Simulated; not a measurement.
# Na6S8Ca2, PBE: a self-consistent calculation at fixed positions

Program: an electronic-structure code (development build), plane waves with its own PAW datasets. The cell is a known structure type with other elements put in, then strained and with its atoms displaced. It was generated, and needn't be a real material.

## Input

Lengths are in Å, energies in eV and positions fractional. Keys for the starting density, mixing and convergence are left out.

```yaml
crystal:
  lattice:
    - [7.304288, -0.08045, 0.040376]
    - [-0.08045, 7.221061, 0.02108]
    - [0.041077, 0.021446, 7.490224]
  atoms:
    - { symbol: Na, position: [0.012856, 0.505863, 0.075497] }
    - { symbol: Na, position: [0.504174, 0.023764, 0.93193] }
    - { symbol: Na, position: [0.502259, 0.009011, 0.430367] }
    - { symbol: Na, position: [0.006167, 0.499557, 0.582173] }
    - { symbol: Na, position: [0.020442, 0.996254, 0.497872] }
    - { symbol: Na, position: [0.497636, 0.483698, 0.011855] }
    - { symbol: S, position: [0.224676, 0.195076, 0.192353] }
    - { symbol: S, position: [0.168779, 0.797164, 0.828924] }
    - { symbol: S, position: [0.785476, 0.841657, 0.175891] }
    - { symbol: S, position: [0.822713, 0.172663, 0.814109] }
    - { symbol: S, position: [0.715426, 0.326318, 0.308547] }
    - { symbol: S, position: [0.670204, 0.724113, 0.68911] }
    - { symbol: S, position: [0.283917, 0.659654, 0.308738] }
    - { symbol: S, position: [0.341177, 0.308512, 0.692633] }
    - { symbol: Ca, position: [0.016164, 0.009641, 0.999139] }
    - { symbol: Ca, position: [0.495424, 0.497726, 0.49326] }
kpoints:
  mp_grid: { grid: [3, 3, 3], shift: [0.5, 0.0, 0.0] }
magnetization:
  spin_polarized: false
scf:
  occupations: { method: fermi_dirac }
  lower_state_search: "off"
hamiltonian:
  pseudopotentials: { kind: paw }
  xc: pbe
basis:
  ecutwfc: 420
```

## Result

- Free energy: -19776.4435 eV per cell, -1236.0277 eV per atom (its zero depends on the PAW datasets)
- Energy extrapolated to zero smearing: -19776.0359 eV per cell
- Valence electrons: 122
- k-points at the start of the run: 14
- Spin: not polarised

Electrons near each atom are the smooth valence density's integral over a sphere (radii in Å: Na 1.40, S 1.32, Ca 1.40). The spheres may overlap, only waves up to 11 Å⁻¹ are summed, and the values aren't ionic charges.

| Atom | Electrons |
|---|---|
| Na 1 | 8.22 |
| Na 2 | 8.24 |
| Na 3 | 8.20 |
| Na 4 | 8.18 |
| Na 5 | 8.15 |
| Na 6 | 8.18 |
| S 7 | 5.16 |
| S 8 | 5.21 |
| S 9 | 5.13 |
| S 10 | 5.20 |
| S 11 | 5.15 |
| S 12 | 5.09 |
| S 13 | 5.18 |
| S 14 | 5.24 |
| Ca 15 | 9.08 |
| Ca 16 | 9.00 |

Long-wave Fourier components of the smooth valence density, as its integral over the cell times exp(-iG·r), in electrons:

| h k l | d, Å | Re | Im |
|---|---|---|---|
| 0 0 1 | 7.490 | 1.42 | -0.99 |
| 1 0 0 | 7.303 | -0.91 | -2.76 |
| 0 1 0 | 7.220 | 0.57 | -2.85 |
| 1 0 1 | 5.258 | 4.65 | 0.98 |
| 0 1 1 | 5.213 | 5.13 | 0.92 |
| 1 0 -1 | 5.200 | 6.22 | -0.84 |
| 1 -1 0 | 5.192 | 5.15 | -0.64 |
| 0 1 -1 | 5.183 | 6.55 | -3.14 |
| 1 1 0 | 5.078 | 4.40 | 5.85 |
| 1 -1 1 | 4.274 | 0.17 | -0.51 |
| 1 -1 -1 | 4.260 | 0.02 | -0.50 |
| 1 1 1 | 4.227 | -0.49 | 1.73 |
| 1 1 -1 | 4.180 | 0.62 | 2.56 |
| 0 0 2 | 3.745 | 24.7 | -0.99 |

This state isn't known to be the ground state.
